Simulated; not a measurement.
# Al8ScMn4, PBE: a self-consistent calculation at fixed positions

Program: an electronic-structure code (development build), plane waves with its own PAW datasets. The cell is a known structure type with other elements put in, then strained and with its atoms displaced. It was generated, and needn't be a real material.

## Input

Lengths are in Å, energies in eV and positions fractional. Keys for the starting density, mixing and convergence are left out.

```yaml
crystal:
  lattice:
    - [0.02627, -0.131529, 4.929519]
    - [4.337574, -4.281703, 2.602272]
    - [4.271213, 4.241612, -2.556487]
  atoms:
    - { symbol: Al, position: [0.503347, 0.770058, 0.772209] }
    - { symbol: Al, position: [0.314944, 0.214254, 0.799194] }
    - { symbol: Al, position: [0.459403, 0.225588, 0.193455] }
    - { symbol: Al, position: [0.686424, 0.788862, 0.213861] }
    - { symbol: Al, position: [0.027682, 0.33936, 0.36367] }
    - { symbol: Al, position: [0.322542, 0.646696, 0.324526] }
    - { symbol: Al, position: [0.004092, 0.650384, 0.661085] }
    - { symbol: Al, position: [0.663774, 0.356833, 0.63994] }
    - { symbol: Sc, position: [0.010701, 0.973332, 0.023469] }
    - { symbol: Mn, position: [0.496288, 0.986637, 0.502392] }
    - { symbol: Mn, position: [0.517004, 0.48879, 0.011286] }
    - { symbol: Mn, position: [0.033605, 0.998128, 0.499667] }
    - { symbol: Mn, position: [0.987964, 0.491049, 0.994883] }
kpoints:
  mp_grid: { grid: [4, 3, 3], shift: [0.5, 0.5, 0.0] }
magnetization:
  spin_polarized: false
scf:
  occupations: { method: fermi_dirac }
  lower_state_search: "off"
hamiltonian:
  pseudopotentials: { kind: paw }
  xc: pbe
basis:
  ecutwfc: 420
```

## Result

- Free energy: -22033.8187 eV per cell, -1694.9091 eV per atom (its zero depends on the PAW datasets)
- Energy extrapolated to zero smearing: -22033.6844 eV per cell
- Valence electrons: 95
- k-points at the start of the run: 18
- Spin: not polarised

Electrons near each atom are the smooth valence density's integral over a sphere (radii in Å: Al 1.40, Sc 1.40, Mn 1.40). The spheres may overlap, only waves up to 11 Å⁻¹ are summed, and the values aren't ionic charges.

| Atom | Electrons |
|---|---|
| Al 1 | 2.76 |
| Al 2 | 2.67 |
| Al 3 | 2.76 |
| Al 4 | 2.59 |
| Al 5 | 2.49 |
| Al 6 | 2.56 |
| Al 7 | 2.45 |
| Al 8 | 2.38 |
| Sc 9 | 9.61 |
| Mn 10 | 15.10 |
| Mn 11 | 15.08 |
| Mn 12 | 15.04 |
| Mn 13 | 15.21 |

Long-wave Fourier components of the smooth valence density, as its integral over the cell times exp(-iG·r), in electrons:

| h k l | d, Å | Re | Im |
|---|---|---|---|
| 0 1 0 | 6.033 | 5.95 | 1.10 |
| 0 0 1 | 5.979 | 6.67 | -1.73 |
| 1 1 -1 | 4.349 | 5.93 | 5.38 |
| 0 1 1 | 4.304 | -39.6 | -2.12 |
| 1 1 0 | 4.293 | 5.51 | -4.95 |
| 1 0 -1 | 4.255 | 6.62 | 4.48 |
| 0 1 -1 | 4.191 | -39.5 | -0.84 |
| 1 0 0 | 4.149 | 5.44 | -1.83 |
| 1 2 0 | 3.080 | 5.86 | -0.51 |
| 1 2 -1 | 3.079 | 5.90 | 7.39 |
| 1 1 -2 | 3.051 | 5.64 | -0.58 |
| 1 0 -2 | 3.038 | 5.83 | -1.67 |
| 0 2 0 | 3.016 | 44.8 | 6.75 |
| 1 1 1 | 2.993 | 6.28 | 0.16 |

This state isn't known to be the ground state.
